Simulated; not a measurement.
# Sn2As4Zn2, PBE with spin-orbit coupling: a self-consistent calculation at fixed positions

Program: an electronic-structure code (development build), plane waves with its own PAW datasets. The cell is strained, with displaced atoms. It was generated, and needn't be a real material.

## Input

Lengths are in Å, energies in eV and positions fractional. Keys for the starting density, mixing and convergence are left out.

```yaml
crystal:
  lattice:
    - [-0.03285, 5.695518, 0.021325]
    - [5.982679, -0.03285, 0.173156]
    - [2.801759, 2.81001, -5.831706]
  atoms:
    - { symbol: Sn, position: [0.489871, 0.542623, 0.028628] }
    - { symbol: Sn, position: [0.221295, 0.793338, 0.505454] }
    - { symbol: As, position: [0.345725, 0.357531, 0.723384] }
    - { symbol: As, position: [0.632591, 0.108135, 0.257127] }
    - { symbol: As, position: [0.891226, 0.868683, 0.689716] }
    - { symbol: As, position: [0.090169, 0.620871, 0.236675] }
    - { symbol: Zn, position: [0.975305, 0.002426, 0.016297] }
    - { symbol: Zn, position: [0.756602, 0.221299, 0.493364] }
kpoints:
  mp_grid: { grid: [4, 4, 3], shift: [0.5, 0.5, 0.5] }
magnetization:
  noncollinear: true
  spin_orbit: true
scf:
  occupations: { method: fermi_dirac }
hamiltonian:
  pseudopotentials: { kind: paw_fr }
  xc: pbe
basis:
  ecutwfc: 420
```

## Result

- Free energy: -38112.1663 eV per cell, -4764.0208 eV per atom (its zero depends on the PAW datasets)
- Energy extrapolated to zero smearing: -38112.1496 eV per cell
- Valence electrons: 112
- k-points at the start of the run: 24
- Spin: spinor wavefunctions, with every site's spin moment under 0.01 μB

Electrons near each atom are the smooth valence density's integral over a sphere (radii in Å: Sn 1.40, As 1.40, Zn 1.40). The spheres may overlap, only waves up to 11 Å⁻¹ are summed, and the values aren't ionic charges.

| Atom | Electrons |
|---|---|
| Sn 1 | 12.30 |
| Sn 2 | 12.85 |
| As 3 | 13.94 |
| As 4 | 14.23 |
| As 5 | 14.83 |
| As 6 | 14.23 |
| Zn 7 | 11.30 |
| Zn 8 | 11.39 |

Long-wave Fourier components of the smooth valence density, as its integral over the cell times exp(-iG·r), in electrons:

| h k l | d, Å | Re | Im |
|---|---|---|---|
| 0 0 1 | 5.921 | -6.88 | -4.23 |
| 0 1 0 | 5.464 | 5.80 | 3.70 |
| 0 1 1 | 5.214 | -6.72 | 1.78 |
| 1 0 0 | 5.148 | 6.44 | 0.35 |
| 1 0 1 | 5.117 | 1.97 | 0.20 |
| 1 -1 0 | 4.146 | 0.80 | 1.37 |
| 1 1 1 | 4.099 | 0.68 | -8.85 |
| 1 -1 1 | 3.453 | 29.1 | 46.8 |
| 1 1 0 | 3.444 | 30.0 | 43.0 |
| 0 1 -1 | 3.385 | -7.50 | 1.54 |
| 1 -1 -1 | 3.342 | 26.3 | -33.1 |
| 1 1 2 | 3.300 | 50.5 | -41.9 |
| 1 0 -1 | 3.256 | -7.96 | -2.07 |
| 1 0 2 | 3.232 | -0.86 | -2.42 |

This state isn't known to be the ground state.
